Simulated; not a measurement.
# Fe6Al4Ge6, r2SCAN +U: a self-consistent calculation at fixed positions

Program: an electronic-structure code (development build), plane waves with its own PAW datasets. The cell is a known structure type with other elements put in, at an estimated volume. It was generated, and needn't be a real material.

## Input

Lengths are in Å, energies in eV and positions fractional. Keys for the starting density, mixing and convergence are left out.

```yaml
crystal:
  lattice:
    - [4.77868, 0.0, 0.0]
    - [-1.266537, 6.374892, 0.0]
    - [-2.113707, -1.969202, 7.142428]
  atoms:
    - { symbol: Fe, position: [0.0379, 0.29782, 0.41027] }
    - { symbol: Fe, position: [0.9621, 0.70218, 0.58973] }
    - { symbol: Fe, position: [0.13449, 0.31956, 0.05623] }
    - { symbol: Fe, position: [0.86551, 0.68044, 0.94377] }
    - { symbol: Fe, position: [0.36147, 0.02378, 0.22702] }
    - { symbol: Fe, position: [0.63853, 0.97622, 0.77298] }
    - { symbol: Al, position: [0.0633, 0.6522, 0.2757] }
    - { symbol: Al, position: [0.9367, 0.3478, 0.7243] }
    - { symbol: Al, position: [0.4058, 0.6734, 0.0383] }
    - { symbol: Al, position: [0.5942, 0.3266, 0.9617] }
    - { symbol: Ge, position: [0.2808, 0.0509, 0.5372] }
    - { symbol: Ge, position: [0.7192, 0.9491, 0.4628] }
    - { symbol: Ge, position: [0.5428, 0.4147, 0.3476] }
    - { symbol: Ge, position: [0.4572, 0.5853, 0.6524] }
    - { symbol: Ge, position: [0.8222, 0.0191, 0.1174] }
    - { symbol: Ge, position: [0.1778, 0.9809, 0.8826] }
kpoints:
  mp_grid: { grid: [4, 3, 3], shift: [0.0, 0.0, 0.0] }
magnetization:
  spin_polarized: false
scf:
  occupations: { method: fermi_dirac }
  lower_state_search: "off"
hamiltonian:
  pseudopotentials: { kind: paw }
  xc: r2scan
  hubbard: { projectors: atomic, sites: [{ species: Fe, l: d, u_eff: 6.84 }] }
basis:
  ecutwfc: 500
```

## Result

- Free energy: -54861.4977 eV per cell, -3428.8436 eV per atom (its zero depends on the PAW datasets)
- Energy extrapolated to zero smearing: -54861.4604 eV per cell
- Valence electrons: 192
- k-points at the start of the run: 19
- Spin: not polarised

Electrons near each atom are the smooth valence density's integral over a sphere (radii in Å: Fe 1.40, Al 1.40, Ge 1.40). The spheres may overlap, only waves up to 11 Å⁻¹ are summed, and the values aren't ionic charges.

| Atom | Electrons |
|---|---|
| Fe 1 | 16.07 |
| Fe 2 | 16.07 |
| Fe 3 | 16.28 |
| Fe 4 | 16.28 |
| Fe 5 | 16.26 |
| Fe 6 | 16.26 |
| Al 7 | 2.15 |
| Al 8 | 2.15 |
| Al 9 | 2.39 |
| Al 10 | 2.39 |
| Ge 11 | 13.31 |
| Ge 12 | 13.31 |
| Ge 13 | 13.21 |
| Ge 14 | 13.21 |
| Ge 15 | 13.35 |
| Ge 16 | 13.35 |

Eigenvalues of the Hubbard occupation matrices (for one spin):

- Fe 1 3d: 0.30 0.79 0.88 0.90 0.93
- Fe 2 3d: 0.30 0.79 0.88 0.90 0.93
- Fe 3 3d: 0.47 0.78 0.86 0.90 0.92
- Fe 4 3d: 0.47 0.78 0.86 0.90 0.92
- Fe 5 3d: 0.42 0.76 0.87 0.89 0.93
- Fe 6 3d: 0.42 0.76 0.87 0.89 0.93

Long-wave Fourier components of the smooth valence density, as its integral over the cell times exp(-iG·r), in electrons:

| h k l | d, Å | Re | Im |
|---|---|---|---|
| 0 0 1 | 7.142 | -9.91 | 0.00 |
| 0 1 0 | 6.146 | 30.9 | 0.00 |
| 0 1 -1 | 5.426 | 40.6 | 0.00 |
| 1 0 -1 | 4.474 | 22.6 | 0.00 |
| 1 0 0 | 4.432 | 10.8 | 0.00 |
| 1 -1 0 | 4.153 | 18.4 | 0.00 |
| 0 1 1 | 4.146 | -27.3 | 0.00 |
| 1 -1 -1 | 3.803 | -2.56 | 0.00 |
| 0 0 2 | 3.571 | 19.7 | 0.00 |
| 0 1 -2 | 3.521 | -19.9 | 0.00 |
| 1 1 -1 | 3.456 | 2.16 | 0.00 |
| 1 -1 1 | 3.409 | 8.31 | 0.00 |
| 1 0 -2 | 3.367 | 47.7 | 0.00 |
| 1 0 1 | 3.314 | 6.04 | 0.00 |

A later search on this cell and these settings reached a state 4.2 meV per atom lower, so the state above isn't the ground state.
